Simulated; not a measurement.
# Hf2Si2S2, Hartree-Fock: a self-consistent calculation at fixed positions

Program: an electronic-structure code (development build), plane waves with its own PAW datasets. The cell is a known structure type with other elements put in, at an estimated volume. It was generated, and needn't be a real material.

## Input

Lengths are in Å, energies in eV and positions fractional. Keys for the starting density, mixing and convergence are left out.

```yaml
crystal:
  lattice:
    - [3.505042, 0.0, 0.0]
    - [0.0, 3.505042, 0.0]
    - [0.0, 0.0, 8.033595]
  atoms:
    - { symbol: Hf, position: [0.0, 0.5, 0.259] }
    - { symbol: Hf, position: [0.5, 0.0, 0.741] }
    - { symbol: Si, position: [0.0, 0.0, 0.0] }
    - { symbol: Si, position: [0.5, 0.5, 0.0] }
    - { symbol: S, position: [0.0, 0.5, 0.615] }
    - { symbol: S, position: [0.5, 0.0, 0.385] }
kpoints:
  mp_grid: { grid: [3, 3, 1], shift: [0, 0, 0] }
magnetization:
  spin_polarized: false
scf:
  occupations: { method: fermi_dirac }
hamiltonian:
  pseudopotentials: { kind: paw }
  xc: hf
basis:
  ecutwfc: 420
```

## Result

The hybrid ran on the mesh above. Its free energy and density were then corrected to a 5×5×3 mesh, by adding the change that a PBE run showed between the two meshes.

- Free energy: -34222.4970 eV per cell, -5703.7495 eV per atom (its zero depends on the PAW datasets)
- Valence electrons: 72
- k-points at the start of the run: 3
- Spin: not polarised

Electrons near each atom are the smooth valence density's integral over a sphere (radii in Å: Hf 1.40, Si 1.40, S 1.32). The spheres may overlap, only waves up to 11 Å⁻¹ are summed, and the values aren't ionic charges.

| Atom | Electrons |
|---|---|
| Hf 1 | 23.82 |
| Hf 2 | 23.82 |
| Si 3 | 3.88 |
| Si 4 | 3.88 |
| S 5 | 5.61 |
| S 6 | 5.61 |

Long-wave Fourier components of the smooth valence density, as its integral over the cell times exp(-iG·r), in electrons:

| h k l | d, Å | Re | Im |
|---|---|---|---|
| 0 0 1 | 8.034 | -3.99 | 0.00 |
| 0 0 2 | 4.017 | -35.2 | 0.00 |
| 0 1 1 | 3.213 | 0.00 | 32.0 |
| 0 1 -1 | 3.213 | 0.00 | -32.0 |
| 1 0 1 | 3.213 | 0.00 | -32.0 |
| 1 0 -1 | 3.213 | 0.00 | 32.0 |
| 0 0 3 | 2.678 | 8.95 | 0.00 |
| 0 1 2 | 2.641 | 0.00 | 0.74 |
| 0 1 -2 | 2.641 | 0.00 | -0.74 |
| 1 0 2 | 2.641 | 0.00 | -0.74 |
| 1 0 -2 | 2.641 | 0.00 | 0.74 |
| 1 1 0 | 2.478 | -32.3 | 0.00 |
| 1 -1 0 | 2.478 | -32.3 | 0.00 |
| 1 1 1 | 2.368 | 4.87 | 0.00 |

This state isn't known to be the ground state.
